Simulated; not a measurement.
# Ge2Tb2Ti2, PBE: a self-consistent calculation at fixed positions

Program: an electronic-structure code (development build), plane waves with its own PAW datasets. The cell is strained, with displaced atoms. It was generated, and needn't be a real material.

## Input

Lengths are in Å, energies in eV and positions fractional. Keys for the starting density, mixing and convergence are left out.

```yaml
crystal:
  lattice:
    - [4.10052, -0.01473, 0.007799]
    - [-0.01473, 4.173559, 0.040607]
    - [0.014743, 0.076763, 7.91672]
  atoms:
    - { symbol: Ge, position: [0.171547, 0.253422, 0.207377] }
    - { symbol: Ge, position: [0.78027, 0.6186, 0.789802] }
    - { symbol: Tb, position: [0.221904, 0.296702, 0.652021] }
    - { symbol: Tb, position: [0.762891, 0.741661, 0.353428] }
    - { symbol: Ti, position: [0.748095, 0.2485, 0.011151] }
    - { symbol: Ti, position: [0.251643, 0.751727, 0.010429] }
kpoints:
  mp_grid: { grid: [5, 4, 3], shift: [0.0, 0.0, 0.0] }
magnetization:
  spin_polarized: false
scf:
  occupations: { method: fermi_dirac }
  lower_state_search: "off"
hamiltonian:
  pseudopotentials: { kind: paw }
  xc: pbe
basis:
  ecutwfc: 420
```

## Result

- Free energy: -33468.4393 eV per cell, -5578.0732 eV per atom (its zero depends on the PAW datasets)
- Energy extrapolated to zero smearing: -33467.5613 eV per cell
- Valence electrons: 90
- k-points at the start of the run: 31
- Spin: not polarised

Electrons near each atom are the smooth valence density's integral over a sphere (radii in Å: Ge 1.40, Tb 1.40, Ti 1.40). The spheres may overlap, only waves up to 11 Å⁻¹ are summed, and the values aren't ionic charges.

| Atom | Electrons |
|---|---|
| Ge 1 | 13.29 |
| Ge 2 | 13.32 |
| Tb 3 | 16.95 |
| Tb 4 | 16.84 |
| Ti 5 | 11.08 |
| Ti 6 | 10.88 |

Long-wave Fourier components of the smooth valence density, as its integral over the cell times exp(-iG·r), in electrons:

| h k l | d, Å | Re | Im |
|---|---|---|---|
| 0 0 1 | 7.916 | 8.25 | -1.08 |
| 0 1 0 | 4.173 | -13.5 | -3.09 |
| 1 0 0 | 4.100 | 11.0 | 1.37 |
| 0 0 2 | 3.958 | -10.5 | -2.49 |
| 0 1 1 | 3.721 | 4.34 | -12.0 |
| 0 1 -1 | 3.662 | -2.73 | 8.41 |
| 1 0 1 | 3.647 | 1.57 | -2.23 |
| 1 0 -1 | 3.635 | -2.19 | 1.55 |
| 1 -1 0 | 2.935 | 20.7 | 0.19 |
| 1 1 0 | 2.914 | -24.7 | -8.42 |
| 0 1 2 | 2.900 | -21.4 | 2.33 |
| 1 0 2 | 2.853 | -36.1 | -2.70 |
| 0 1 -2 | 2.844 | 36.2 | 3.84 |
| 1 0 -2 | 2.842 | 23.1 | 2.11 |

This state isn't known to be the ground state.
